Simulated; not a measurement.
# B2Cs2S4, revPBE: a self-consistent calculation at fixed positions

Program: an electronic-structure code (development build), plane waves with its own PAW datasets. The cell is a known structure type with other elements put in, at an estimated volume. It was generated, and needn't be a real material.

## Input

Lengths are in Å, energies in eV and positions fractional. Keys for the starting density, mixing and convergence are left out.

```yaml
crystal:
  lattice:
    - [3.534611, 5.813454, 0.0]
    - [3.534611, -5.813454, 0.0]
    - [2.195827, 0.0, -5.173037]
  atoms:
    - { symbol: B, position: [0.9967, 0.0033, 0.75] }
    - { symbol: B, position: [0.0033, 0.9967, 0.25] }
    - { symbol: Cs, position: [0.3547, 0.6453, 0.75] }
    - { symbol: Cs, position: [0.6453, 0.3547, 0.25] }
    - { symbol: S, position: [0.28, 0.08, 0.908] }
    - { symbol: S, position: [0.92, 0.72, 0.592] }
    - { symbol: S, position: [0.72, 0.92, 0.092] }
    - { symbol: S, position: [0.08, 0.28, 0.408] }
kpoints:
  mp_grid: { grid: [3, 3, 4], shift: [0.0, 0.0, 0.0] }
magnetization:
  spin_polarized: false
scf:
  occupations: { method: fermi_dirac }
  lower_state_search: "off"
hamiltonian:
  pseudopotentials: { kind: paw }
  xc: revpbe
basis:
  ecutwfc: 420
```

## Result

- Free energy: -15291.5724 eV per cell, -1911.4466 eV per atom (its zero depends on the PAW datasets)
- Energy extrapolated to zero smearing: -15291.5724 eV per cell
- Valence electrons: 48
- k-points at the start of the run: 14
- Spin: not polarised

Electrons near each atom are the smooth valence density's integral over a sphere (radii in Å: B 1.15, Cs 1.40, S 1.32). The spheres may overlap, only waves up to 11 Å⁻¹ are summed, and the values aren't ionic charges.

| Atom | Electrons |
|---|---|
| B 1 | 2.42 |
| B 2 | 2.42 |
| Cs 3 | 6.71 |
| Cs 4 | 6.71 |
| S 5 | 5.29 |
| S 6 | 5.29 |
| S 7 | 5.29 |
| S 8 | 5.29 |

Long-wave Fourier components of the smooth valence density, as its integral over the cell times exp(-iG·r), in electrons:

| h k l | d, Å | Re | Im |
|---|---|---|---|
| 1 -1 0 | 5.814 | 7.48 | 0.00 |
| 0 1 0 | 5.678 | 3.47 | 0.00 |
| 1 0 0 | 5.678 | 3.47 | 0.00 |
| 0 1 1 | 4.705 | -3.18 | 0.00 |
| 1 0 1 | 4.705 | 3.18 | 0.00 |
| 1 -1 1 | 3.865 | -1.07 | 0.00 |
| 1 -1 -1 | 3.865 | 1.07 | 0.00 |
| 1 -2 0 | 3.330 | 7.67 | 0.00 |
| 2 -1 0 | 3.330 | 7.67 | 0.00 |
| 0 1 -1 | 3.304 | 12.9 | 0.00 |
| 1 0 -1 | 3.304 | -12.9 | 0.00 |
| 1 1 0 | 3.254 | 2.30 | 0.00 |
| 1 -2 -1 | 3.096 | 3.20 | 0.00 |
| 2 -1 1 | 3.096 | -3.20 | 0.00 |

This state isn't known to be the ground state.
